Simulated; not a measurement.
# P2B2O8, a composed functional: a self-consistent calculation at fixed positions

Program: an electronic-structure code (development build), plane waves with its own PAW datasets. The cell is strained, with displaced atoms. It was generated, and needn't be a real material.

## Input

Lengths are in Å, energies in eV and positions fractional. Keys for the starting density, mixing and convergence are left out.

```yaml
crystal:
  lattice:
    - [-2.259064, 2.354687, 3.451367]
    - [4.352497, -0.136884, -0.018755]
    - [1.985297, 6.341317, -3.15845]
  atoms:
    - { symbol: P, position: [0.999038, 0.99519, 0.998145] }
    - { symbol: P, position: [0.482882, 0.001896, 0.493442] }
    - { symbol: B, position: [0.137244, 0.269381, 0.603153] }
    - { symbol: B, position: [0.629309, 0.236058, 0.14591] }
    - { symbol: O, position: [0.320581, 0.257071, 0.070697] }
    - { symbol: O, position: [0.849253, 0.300086, 0.561027] }
    - { symbol: O, position: [0.213363, 0.100553, 0.505708] }
    - { symbol: O, position: [0.721757, 0.11904, 0.999598] }
    - { symbol: O, position: [0.105861, 0.03486, 0.798368] }
    - { symbol: O, position: [0.582768, 0.01954, 0.294672] }
    - { symbol: O, position: [0.361919, 0.608481, 0.641709] }
    - { symbol: O, position: [0.8536, 0.618795, 0.144533] }
kpoints:
  mp_grid: { grid: [5, 5, 3], shift: [0.0, 0.5, 0.5] }
magnetization:
  spin_polarized: false
scf:
  occupations: { method: fermi_dirac, width: 0.0429 }
  lower_state_search: "off"
hamiltonian:
  pseudopotentials: { kind: paw }
  xc: { exchange: { pbe: 0.11, rpbe: 0.89 }, correlation: lda }
basis:
  ecutwfc: 420
```

## Result

- Free energy: -6487.7636 eV per cell, -540.6470 eV per atom (its zero depends on the PAW datasets)
- Energy extrapolated to zero smearing: -6487.7636 eV per cell
- Valence electrons: 64
- k-points at the start of the run: 38
- Spin: not polarised

Electrons near each atom are the smooth valence density's integral over a sphere (radii in Å: P 1.39, B 1.15, O 0.95). The spheres may overlap, only waves up to 11 Å⁻¹ are summed, and the values aren't ionic charges.

| Atom | Electrons |
|---|---|
| P 1 | 9.18 |
| P 2 | 8.54 |
| B 3 | 5.68 |
| B 4 | 5.99 |
| O 5 | 5.98 |
| O 6 | 5.90 |
| O 7 | 6.17 |
| O 8 | 5.98 |
| O 9 | 6.10 |
| O 10 | 6.33 |
| O 11 | 6.01 |
| O 12 | 6.08 |

Long-wave Fourier components of the smooth valence density, as its integral over the cell times exp(-iG·r), in electrons:

| h k l | d, Å | Re | Im |
|---|---|---|---|
| 0 0 1 | 7.075 | -0.34 | -0.71 |
| 1 0 0 | 4.096 | 0.47 | -1.13 |
| 1 -1 0 | 3.860 | 0.00 | -1.06 |
| 1 0 1 | 3.759 | 12.2 | 13.6 |
| 0 1 1 | 3.673 | 1.54 | -1.11 |
| 1 -1 -1 | 3.659 | 12.9 | -11.8 |
| 0 1 0 | 3.641 | 12.2 | -14.1 |
| 0 0 2 | 3.538 | 9.98 | -14.2 |
| 1 0 -1 | 3.363 | -7.12 | 0.28 |
| 1 -1 1 | 3.170 | -0.49 | 0.79 |
| 0 1 2 | 2.977 | 0.64 | 0.92 |
| 0 1 -1 | 2.928 | 1.06 | 0.38 |
| 1 0 2 | 2.865 | 1.11 | -0.53 |
| 1 -1 -2 | 2.861 | 0.09 | 1.11 |

This state isn't known to be the ground state.
